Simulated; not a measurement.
# Cl4OsBr, CAM-B3LYP: a self-consistent calculation at fixed positions

Program: an electronic-structure code (development build), plane waves with its own PAW datasets. The cell is a crystal's, with a point defect. It was generated, and needn't be a real material.

## Input

Lengths are in Å, energies in eV and positions fractional. Keys for the starting density, mixing and convergence are left out.

```yaml
crystal:
  lattice:
    - [4.243399, 4.493611, 0.001042]
    - [4.231302, -4.482091, -0.004111]
    - [0.001378, -0.002204, -3.827078]
  atoms:
    - { symbol: Cl, position: [0.184481, 0.81163, 0.496973], spin: 0.0 }
    - { symbol: Cl, position: [0.806795, 0.201039, 0.497767], spin: 0.0 }
    - { symbol: Os, position: [0.018021, 0.996914, 0.958428], spin: 2.0 }
    - { symbol: Cl, position: [0.270107, 0.299048, 0.010663], spin: 0.0 }
    - { symbol: Cl, position: [0.703244, 0.732865, 0.999043], spin: 0.0 }
    - { symbol: Br, position: [0.509672, 0.525965, 0.520016], spin: 0.0 }
kpoints:
  mp_grid: { grid: [3, 3, 5], shift: [0, 0, 0] }
magnetization:
  spin_polarized: true
scf:
  occupations: { method: fermi_dirac }
hamiltonian:
  pseudopotentials: { kind: paw }
  xc: cam_b3lyp
total_charge: -2
basis:
  ecutwfc: 420
```

## Result

- Free energy: -18536.7575 eV per cell, -3089.4596 eV per atom (its zero depends on the PAW datasets)
- Energy extrapolated to zero smearing: -18536.7575 eV per cell
- Valence electrons: 53
- k-points at the start of the run: 23
- Spin: collinear
- Total spin moment of the cell: about 1.0 μB

Electrons near each atom are the smooth valence density's integral over a sphere (radii in Å: Cl 1.28, Os 1.40, Br 1.40). The spheres may overlap, only waves up to 11 Å⁻¹ are summed, and the values aren't ionic charges. The spin moments are the program's own, from other spheres that don't overlap.

| Atom | Electrons | Spin moment, μB |
|---|---|---|
| Cl 1 | 6.39 | 0.00 |
| Cl 2 | 6.31 | 0.00 |
| Os 3 | 14.78 | 0.07 |
| Cl 4 | 6.42 | 0.08 |
| Cl 5 | 6.38 | 0.23 |
| Br 6 | 6.31 | 0.43 |

Long-wave Fourier components of the smooth valence density, as its integral over the cell times exp(-iG·r), in electrons:

| h k l | d, Å | Re | Im |
|---|---|---|---|
| 1 0 0 | 6.170 | 9.98 | -1.31 |
| 0 1 0 | 6.154 | 9.73 | 1.21 |
| 1 -1 0 | 4.488 | 19.3 | 0.25 |
| 1 1 0 | 4.237 | 16.9 | -2.05 |
| 0 0 1 | 3.827 | 6.63 | 3.00 |
| 1 0 -1 | 3.253 | 8.20 | -3.61 |
| 1 0 1 | 3.252 | 8.20 | 0.57 |
| 0 1 1 | 3.252 | 8.18 | 2.09 |
| 0 1 -1 | 3.248 | 8.85 | -2.26 |
| 2 0 0 | 3.085 | 0.27 | -3.88 |
| 0 2 0 | 3.077 | 0.09 | 1.23 |
| 1 -1 -1 | 2.914 | 17.1 | -2.40 |
| 1 -1 1 | 2.910 | 17.7 | 2.62 |
| 1 1 1 | 2.841 | -6.53 | 2.70 |

This state isn't known to be the ground state.
